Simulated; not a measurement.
# Ni4Si4Zn8Cu2Fe2O4, PBEsol: a self-consistent calculation at fixed positions

Program: an electronic-structure code (development build), plane waves with its own PAW datasets. The cell is a stack of two films. It was generated, and needn't be a real material.

## Input

Lengths are in Å, energies in eV and positions fractional. Keys for the starting density, mixing and convergence are left out.

```yaml
crystal:
  lattice:
    - [5.980742, -0.02695, -0.104565]
    - [0.016364, -3.592786, 0.003527]
    - [-0.25098, -0.013941, 14.478641]
  atoms:
    - { symbol: Ni, position: [0.52393, 0.572121, 0.081166] }
    - { symbol: Ni, position: [0.059939, 0.076135, 0.258466] }
    - { symbol: Ni, position: [0.539508, 0.635687, 0.4272] }
    - { symbol: Ni, position: [0.033664, 0.073173, 0.61199] }
    - { symbol: Si, position: [0.021752, 0.61294, 0.091339] }
    - { symbol: Si, position: [0.559535, 0.105353, 0.256733] }
    - { symbol: Si, position: [0.015335, 0.589326, 0.413934] }
    - { symbol: Si, position: [0.53404, 0.093279, 0.572235] }
    - { symbol: Zn, position: [0.283511, 0.05581, 0.090189] }
    - { symbol: Zn, position: [0.770782, 0.634792, 0.26329] }
    - { symbol: Zn, position: [0.267983, 0.106461, 0.427264] }
    - { symbol: Zn, position: [0.776697, 0.561752, 0.605482] }
    - { symbol: Zn, position: [0.790733, 0.070172, 0.08092] }
    - { symbol: Zn, position: [0.251745, 0.565123, 0.236829] }
    - { symbol: Zn, position: [0.781832, 0.176731, 0.425988] }
    - { symbol: Zn, position: [0.31387, 0.555754, 0.607076] }
    - { symbol: Cu, position: [0.543955, 0.983683, 0.763704] }
    - { symbol: Cu, position: [0.622895, 0.466586, 0.911802] }
    - { symbol: Fe, position: [0.023854, 0.438571, 0.776681] }
    - { symbol: Fe, position: [0.128364, 0.967716, 0.925507] }
    - { symbol: O, position: [0.190194, 0.938478, 0.804444] }
    - { symbol: O, position: [0.318632, 0.43504, 0.951819] }
    - { symbol: O, position: [0.801644, 0.957329, 0.729414] }
    - { symbol: O, position: [0.927441, 0.440073, 0.895546] }
kpoints:
  mp_grid: { grid: [3, 5, 2], shift: [0.0, 0.5, 0.0] }
magnetization:
  spin_polarized: false
scf:
  occupations: { method: fermi_dirac, width: 0.0184 }
  lower_state_search: "off"
hamiltonian:
  pseudopotentials: { kind: paw }
  xc: pbesol
basis:
  ecutwfc: 420
```

## Result

- Free energy: -76256.3432 eV per cell, -3177.3476 eV per atom (its zero depends on the PAW datasets)
- Energy extrapolated to zero smearing: -76256.3338 eV per cell
- Valence electrons: 278
- k-points at the start of the run: 16
- Spin: not polarised

Electrons near each atom are the smooth valence density's integral over a sphere (radii in Å: Ni 1.38, Si 1.40, Zn 1.40, Cu 1.40, Fe 1.40, O 0.95). The spheres may overlap, only waves up to 11 Å⁻¹ are summed, and the values aren't ionic charges.

| Atom | Electrons |
|---|---|
| Ni 1 | 17.74 |
| Ni 2 | 17.91 |
| Ni 3 | 17.79 |
| Ni 4 | 17.60 |
| Si 5 | 3.62 |
| Si 6 | 3.52 |
| Si 7 | 3.67 |
| Si 8 | 3.69 |
| Zn 9 | 11.74 |
| Zn 10 | 11.86 |
| Zn 11 | 11.66 |
| Zn 12 | 11.64 |
| Zn 13 | 11.65 |
| Zn 14 | 11.85 |
| Zn 15 | 11.94 |
| Zn 16 | 11.58 |
| Cu 17 | 19.18 |
| Cu 18 | 18.81 |
| Fe 19 | 15.80 |
| Fe 20 | 15.95 |
| O 21 | 5.59 |
| O 22 | 5.52 |
| O 23 | 5.66 |
| O 24 | 5.63 |

Long-wave Fourier components of the smooth valence density, as its integral over the cell times exp(-iG·r), in electrons:

| h k l | d, Å | Re | Im |
|---|---|---|---|
| 0 0 1 | 14.472 | 7.88 | 7.70 |
| 0 0 2 | 7.236 | -4.70 | 5.19 |
| 1 0 0 | 5.978 | 0.98 | 0.23 |
| 1 0 -1 | 5.594 | -1.73 | -11.7 |
| 1 0 1 | 5.458 | -13.9 | 1.23 |
| 0 0 3 | 4.824 | 0.18 | -0.80 |
| 1 0 -2 | 4.689 | -23.4 | 7.17 |
| 1 0 2 | 4.532 | -32.5 | -3.82 |
| 1 0 -3 | 3.820 | -7.94 | -45.0 |
| 1 0 3 | 3.692 | 23.8 | 50.2 |
| 0 0 4 | 3.618 | -10.8 | 1.48 |
| 0 1 0 | 3.593 | 1.04 | -4.03 |
| 0 1 1 | 3.489 | -1.60 | 2.31 |
| 0 1 -1 | 3.485 | -11.2 | -4.30 |

This state isn't known to be the ground state.
